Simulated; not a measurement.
# BLaSr3, a composed functional: a self-consistent calculation at fixed positions

Program: an electronic-structure code (development build), plane waves with its own PAW datasets. The cell is a known structure type with other elements put in, then strained and with its atoms displaced. It was generated, and needn't be a real material.

## Input

Lengths are in Å, energies in eV and positions fractional. Keys for the starting density, mixing and convergence are left out.

```yaml
crystal:
  lattice:
    - [5.166323, 0.146299, 0.066359]
    - [0.146299, 5.101862, 0.07048]
    - [0.066359, 0.07048, 5.094648]
  atoms:
    - { symbol: B, position: [0.501143, 0.485852, 0.51124] }
    - { symbol: La, position: [0.01248, 0.021228, 0.004305] }
    - { symbol: Sr, position: [0.007345, 0.48369, 0.487784] }
    - { symbol: Sr, position: [0.490958, 0.010878, 0.497251] }
    - { symbol: Sr, position: [0.50793, 0.509811, 0.011313] }
kpoints:
  mp_grid: { grid: [4, 4, 4], shift: [0.0, 0.0, 0.0] }
magnetization:
  spin_polarized: false
scf:
  occupations: { method: gaussian, width: 0.1439 }
  lower_state_search: "off"
hamiltonian:
  pseudopotentials: { kind: paw }
  xc: { exchange: { b88: 0.87, rpbe: 0.13 }, correlation: lda }
basis:
  ecutwfc: 420
```

## Result

- Free energy: -17291.4378 eV per cell, -3458.2876 eV per atom (its zero depends on the PAW datasets)
- Energy extrapolated to zero smearing: -17291.3956 eV per cell
- Valence electrons: 44
- k-points at the start of the run: 36
- Spin: not polarised

Electrons near each atom are the smooth valence density's integral over a sphere (radii in Å: B 1.15, La 1.40, Sr 1.40). The spheres may overlap, only waves up to 11 Å⁻¹ are summed, and the values aren't ionic charges.

| Atom | Electrons |
|---|---|
| B 1 | 2.73 |
| La 2 | 8.36 |
| Sr 3 | 8.30 |
| Sr 4 | 8.32 |
| Sr 5 | 8.31 |

Long-wave Fourier components of the smooth valence density, as its integral over the cell times exp(-iG·r), in electrons:

| h k l | d, Å | Re | Im |
|---|---|---|---|
| 1 0 0 | 5.159 | -2.40 | -0.96 |
| 0 1 0 | 5.094 | -2.42 | -2.04 |
| 0 0 1 | 5.092 | -2.38 | -1.21 |
| 1 1 0 | 3.732 | 1.51 | -1.85 |
| 1 0 1 | 3.670 | 1.59 | 0.23 |
| 0 1 1 | 3.650 | 1.47 | 1.25 |
| 1 0 -1 | 3.580 | 1.51 | 0.64 |
| 0 1 -1 | 3.554 | 1.43 | 0.34 |
| 1 -1 0 | 3.527 | 1.50 | 0.27 |
| 1 1 1 | 3.065 | 16.5 | -1.20 |
| 1 1 -1 | 2.958 | 16.0 | -1.34 |
| 1 -1 -1 | 2.901 | 15.5 | 0.20 |
| 1 -1 1 | 2.897 | 15.6 | 0.39 |
| 2 0 0 | 2.579 | 15.6 | -0.79 |

This state isn't known to be the ground state.
